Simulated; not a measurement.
# GdSi2Rh2, PBE: a self-consistent calculation at fixed positions

Program: an electronic-structure code (development build), plane waves with its own PAW datasets. The cell is a known structure type with other elements put in, then strained and with its atoms displaced. It was generated, and needn't be a real material.

## Input

Lengths are in Å, energies in eV and positions fractional. Keys for the starting density, mixing and convergence are left out.

```yaml
crystal:
  lattice:
    - [0.115077, 3.972964, -0.018072]
    - [4.178497, 0.115077, -0.054364]
    - [2.21368, 2.066258, -4.933063]
  atoms:
    - { symbol: Gd, position: [0.987084, 1.3e-05, 0.977772] }
    - { symbol: Si, position: [0.435285, 0.384597, 0.243003] }
    - { symbol: Si, position: [0.696888, 0.592996, 0.750642] }
    - { symbol: Rh, position: [0.682487, 0.281115, 0.495881] }
    - { symbol: Rh, position: [0.227255, 0.75794, 0.482814] }
kpoints:
  mp_grid: { grid: [5, 5, 4], shift: [0.0, 0.5, 0.0] }
magnetization:
  spin_polarized: false
scf:
  occupations: { method: fermi_dirac }
  lower_state_search: "off"
hamiltonian:
  pseudopotentials: { kind: paw }
  xc: pbe
basis:
  ecutwfc: 420
```

## Result

- Free energy: -23405.1371 eV per cell, -4681.0274 eV per atom (its zero depends on the PAW datasets)
- Energy extrapolated to zero smearing: -23404.7110 eV per cell
- Valence electrons: 60
- k-points at the start of the run: 51
- Spin: not polarised

Electrons near each atom are the smooth valence density's integral over a sphere (radii in Å: Gd 1.40, Si 1.40, Rh 1.40). The spheres may overlap, only waves up to 11 Å⁻¹ are summed, and the values aren't ionic charges.

| Atom | Electrons |
|---|---|
| Gd 1 | 15.94 |
| Si 2 | 4.59 |
| Si 3 | 4.26 |
| Rh 4 | 16.80 |
| Rh 5 | 16.72 |

Long-wave Fourier components of the smooth valence density, as its integral over the cell times exp(-iG·r), in electrons:

| h k l | d, Å | Re | Im |
|---|---|---|---|
| 0 0 1 | 4.895 | -14.0 | 0.10 |
| 0 1 1 | 3.875 | 13.1 | 1.38 |
| 0 1 0 | 3.802 | 7.78 | 0.00 |
| 1 0 1 | 3.688 | 11.9 | 4.62 |
| 1 0 0 | 3.667 | 6.73 | 1.02 |
| 1 1 1 | 2.960 | -8.57 | -3.32 |
| 1 -1 0 | 2.798 | -6.77 | -7.95 |
| 0 1 2 | 2.604 | 7.04 | 2.61 |
| 1 1 2 | 2.561 | 26.0 | 8.66 |
| 0 1 -1 | 2.538 | 10.2 | -1.32 |
| 1 0 2 | 2.531 | 7.98 | 2.39 |
| 1 0 -1 | 2.511 | 12.7 | -0.19 |
| 1 1 0 | 2.506 | 26.6 | 3.63 |
| 0 0 2 | 2.448 | 24.5 | 4.67 |

This state isn't known to be the ground state.
